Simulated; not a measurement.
# Ge2Lu2Au2, a composed functional: a self-consistent calculation at fixed positions

Program: an electronic-structure code (development build), plane waves with its own PAW datasets. The cell matches entry 1510166 of the Crystallography Open Database, at 1.043 times its volume per atom.

## Input

Lengths are in Å, energies in eV and positions fractional. Keys for the starting density, mixing and convergence are left out.

```yaml
crystal:
  lattice:
    - [4.439609, 0.0, 0.0]
    - [-2.219804, 3.844818, 0.0]
    - [0.0, 0.0, 7.214732]
  atoms:
    - { symbol: Ge, position: [0.3333, 0.6667, 0.2886] }
    - { symbol: Ge, position: [0.6666, 0.3333, 0.7886] }
    - { symbol: Lu, position: [0.0, 0.0, 0.9941] }
    - { symbol: Lu, position: [0.0, 0.0, 0.4941] }
    - { symbol: Au, position: [0.3333, 0.6667, 0.7] }
    - { symbol: Au, position: [0.6666, 0.3333, 0.2] }
kpoints:
  mp_grid: { grid: [5, 5, 3], shift: [0.0, 0.0, 0.0] }
magnetization:
  spin_polarized: false
scf:
  occupations: { method: methfessel_paxton, width: 0.0328 }
  lower_state_search: "off"
hamiltonian:
  pseudopotentials: { kind: paw }
  xc: { exchange: { rpbe: 0.82, slater: 0.18 }, correlation: lyp }
basis:
  ecutwfc: 420
```

## Result

- Free energy: -64065.6487 eV per cell, -10677.6081 eV per atom (its zero depends on the PAW datasets)
- Energy extrapolated to zero smearing: -64065.6486 eV per cell
- Valence electrons: 116
- k-points at the start of the run: 24
- Spin: not polarised

Electrons near each atom are the smooth valence density's integral over a sphere (radii in Å: Ge 1.40, Lu 1.40, Au 1.40). The spheres may overlap, only waves up to 11 Å⁻¹ are summed, and the values aren't ionic charges.

| Atom | Electrons |
|---|---|
| Ge 1 | 13.11 |
| Ge 2 | 13.11 |
| Lu 3 | 22.84 |
| Lu 4 | 22.84 |
| Au 5 | 18.05 |
| Au 6 | 18.05 |

Long-wave Fourier components of the smooth valence density, as its integral over the cell times exp(-iG·r), in electrons:

| h k l | d, Å | Re | Im |
|---|---|---|---|
| 0 1 0 | 3.845 | 13.8 | 0.00 |
| 1 0 0 | 3.845 | 13.8 | -0.01 |
| 1 -1 0 | 3.845 | 13.8 | -0.01 |
| 0 0 2 | 3.607 | -3.02 | -3.07 |
| 0 1 1 | 3.393 | -3.88 | -11.3 |
| 0 1 -1 | 3.393 | 3.88 | -11.3 |
| 1 0 1 | 3.393 | 3.88 | 11.3 |
| 1 0 -1 | 3.393 | -3.88 | 11.3 |
| 1 -1 1 | 3.393 | -3.88 | -11.3 |
| 1 -1 -1 | 3.393 | 3.88 | -11.3 |
| 0 1 2 | 2.631 | 47.6 | 4.16 |
| 0 1 -2 | 2.631 | 47.6 | -4.16 |
| 1 0 2 | 2.631 | 47.6 | 4.16 |
| 1 0 -2 | 2.631 | 47.6 | -4.15 |

This state isn't known to be the ground state.
